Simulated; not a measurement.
# Mg6Ir2Al2H6, PBE: a self-consistent calculation at fixed positions

Program: an electronic-structure code (development build), plane waves with its own PAW datasets. The cell is a stack of two films. It was generated, and needn't be a real material.

## Input

Lengths are in Å, energies in eV and positions fractional. Keys for the starting density, mixing and convergence are left out.

```yaml
crystal:
  lattice:
    - [4.367284, 0.039996, -0.068432]
    - [-2.147709, 4.183737, 0.046809]
    - [-0.193452, 0.039625, 12.681776]
  atoms:
    - { symbol: Mg, position: [0.044244, 0.860689, 0.374452] }
    - { symbol: Mg, position: [0.369469, 0.539105, 0.052725] }
    - { symbol: Mg, position: [0.041634, 0.874334, 0.585027] }
    - { symbol: Mg, position: [0.348579, 0.518656, 0.263331] }
    - { symbol: Mg, position: [0.708005, 0.203527, 0.160723] }
    - { symbol: Mg, position: [0.698733, 0.217649, 0.481663] }
    - { symbol: Ir, position: [0.03075, 0.868496, 0.156406] }
    - { symbol: Ir, position: [0.386193, 0.53148, 0.481872] }
    - { symbol: Al, position: [0.857284, 0.317702, 0.947243] }
    - { symbol: Al, position: [0.194697, 0.976722, 0.803754] }
    - { symbol: H, position: [0.440767, 0.116005, 0.914467] }
    - { symbol: H, position: [0.476266, 0.294765, 0.731517] }
    - { symbol: H, position: [0.964181, 0.180284, 0.836168] }
    - { symbol: H, position: [0.935807, 0.817908, 0.698086] }
    - { symbol: H, position: [0.875457, 0.628923, 0.875812] }
    - { symbol: H, position: [0.394186, 0.747022, 0.76284] }
kpoints:
  mp_grid: { grid: [5, 4, 2], shift: [0.0, 0.0, 0.5] }
magnetization:
  spin_polarized: false
scf:
  occupations: { method: fermi_dirac }
  lower_state_search: "off"
hamiltonian:
  pseudopotentials: { kind: paw }
  xc: pbe
basis:
  ecutwfc: 420
```

## Result

- Free energy: -36580.7698 eV per cell, -2286.2981 eV per atom (its zero depends on the PAW datasets)
- Energy extrapolated to zero smearing: -36580.6961 eV per cell
- Valence electrons: 106
- k-points at the start of the run: 20
- Spin: not polarised

Electrons near each atom are the smooth valence density's integral over a sphere (radii in Å: Mg 1.40, Ir 1.40, Al 1.40, H 0.66). The spheres may overlap, only waves up to 11 Å⁻¹ are summed, and the values aren't ionic charges.

| Atom | Electrons |
|---|---|
| Mg 1 | 9.05 |
| Mg 2 | 9.09 |
| Mg 3 | 9.24 |
| Mg 4 | 9.07 |
| Mg 5 | 9.25 |
| Mg 6 | 9.24 |
| Ir 7 | 15.89 |
| Ir 8 | 15.93 |
| Al 9 | 2.32 |
| Al 10 | 2.49 |
| H 11 | 0.74 |
| H 12 | 0.63 |
| H 13 | 0.71 |
| H 14 | 0.78 |
| H 15 | 0.70 |
| H 16 | 0.62 |

Long-wave Fourier components of the smooth valence density, as its integral over the cell times exp(-iG·r), in electrons:

| h k l | d, Å | Re | Im |
|---|---|---|---|
| 0 0 1 | 12.677 | -13.4 | -31.3 |
| 0 0 2 | 6.338 | 13.4 | -15.0 |
| 0 0 3 | 4.226 | -29.2 | -7.62 |
| 0 1 0 | 4.203 | -3.77 | 10.4 |
| 0 1 1 | 3.997 | 5.20 | 0.47 |
| 0 1 -1 | 3.982 | -1.86 | -5.60 |
| 1 0 0 | 3.903 | 4.48 | -11.8 |
| 1 -1 0 | 3.846 | 12.4 | -3.90 |
| 1 0 -1 | 3.756 | 5.09 | 3.85 |
| 1 -1 -1 | 3.712 | -5.78 | 5.64 |
| 1 0 1 | 3.704 | -2.47 | 0.51 |
| 1 -1 1 | 3.650 | -2.14 | -1.36 |
| 0 1 2 | 3.514 | -6.81 | -10.9 |
| 0 1 -2 | 3.493 | -13.3 | 4.15 |

This state isn't known to be the ground state.
